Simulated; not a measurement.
# Fe2I5Rb2, PBE: a self-consistent calculation at fixed positions

Program: an electronic-structure code (development build), plane waves with its own PAW datasets. The cell is a crystal's, with a point defect. It was generated, and needn't be a real material.

## Input

Lengths are in Å, energies in eV and positions fractional. Keys for the starting density, mixing and convergence are left out.

```yaml
crystal:
  lattice:
    - [0.003294, 7.966939, -0.004016]
    - [7.966121, 0.003294, 0.001296]
    - [3.983762, 3.988047, -5.829313]
  atoms:
    - { symbol: Fe, position: [0.028142, 0.027291, 0.959128] }
    - { symbol: Fe, position: [0.49647, 0.504695, 0.98945] }
    - { symbol: I, position: [0.23097, 0.772194, 0.01601] }
    - { symbol: I, position: [0.77443, 0.781075, 0.996276] }
    - { symbol: I, position: [0.764945, 0.240033, 0.00735] }
    - { symbol: I, position: [0.740085, 0.706491, 0.549976] }
    - { symbol: I, position: [0.304691, 0.297267, 0.427083] }
    - { symbol: Rb, position: [0.760885, 0.282219, 0.449321] }
    - { symbol: Rb, position: [0.242616, 0.775038, 0.49553] }
kpoints:
  mp_grid: { grid: [3, 3, 3], shift: [0.0, 0.0, 0.5] }
magnetization:
  spin_polarized: false
scf:
  occupations: { method: fermi_dirac }
  lower_state_search: "off"
hamiltonian:
  pseudopotentials: { kind: paw }
  xc: pbe
basis:
  ecutwfc: 420
```

## Result

- Free energy: -53061.4038 eV per cell, -5895.7115 eV per atom (its zero depends on the PAW datasets)
- Energy extrapolated to zero smearing: -53061.0392 eV per cell
- Valence electrons: 135
- k-points at the start of the run: 14
- Spin: not polarised

Electrons near each atom are the smooth valence density's integral over a sphere (radii in Å: Fe 1.40, I 1.40, Rb 1.40). The spheres may overlap, only waves up to 11 Å⁻¹ are summed, and the values aren't ionic charges.

| Atom | Electrons |
|---|---|
| Fe 1 | 15.23 |
| Fe 2 | 15.22 |
| I 3 | 15.11 |
| I 4 | 15.09 |
| I 5 | 15.09 |
| I 6 | 15.12 |
| I 7 | 15.12 |
| Rb 8 | 7.43 |
| Rb 9 | 7.43 |

Long-wave Fourier components of the smooth valence density, as its integral over the cell times exp(-iG·r), in electrons:

| h k l | d, Å | Re | Im |
|---|---|---|---|
| 1 0 1 | 6.580 | 0.14 | 15.4 |
| 0 1 0 | 6.578 | -3.06 | 12.9 |
| 0 1 1 | 6.576 | 1.54 | 15.0 |
| 1 0 0 | 6.574 | 0.10 | 13.0 |
| 0 0 1 | 5.828 | 31.4 | -1.50 |
| 1 1 1 | 5.636 | 58.6 | -0.74 |
| 1 -1 0 | 5.631 | 29.8 | -6.20 |
| 1 1 2 | 4.052 | 25.2 | 5.15 |
| 1 -1 1 | 4.051 | 1.58 | 11.2 |
| 1 1 0 | 4.050 | 27.6 | 0.33 |
| 1 -1 -1 | 4.048 | 1.54 | -1.69 |
| 2 0 1 | 3.983 | 24.7 | 1.45 |
| 0 2 1 | 3.983 | 25.6 | 6.27 |
| 1 0 2 | 3.494 | 12.0 | 12.6 |

This state isn't known to be the ground state.
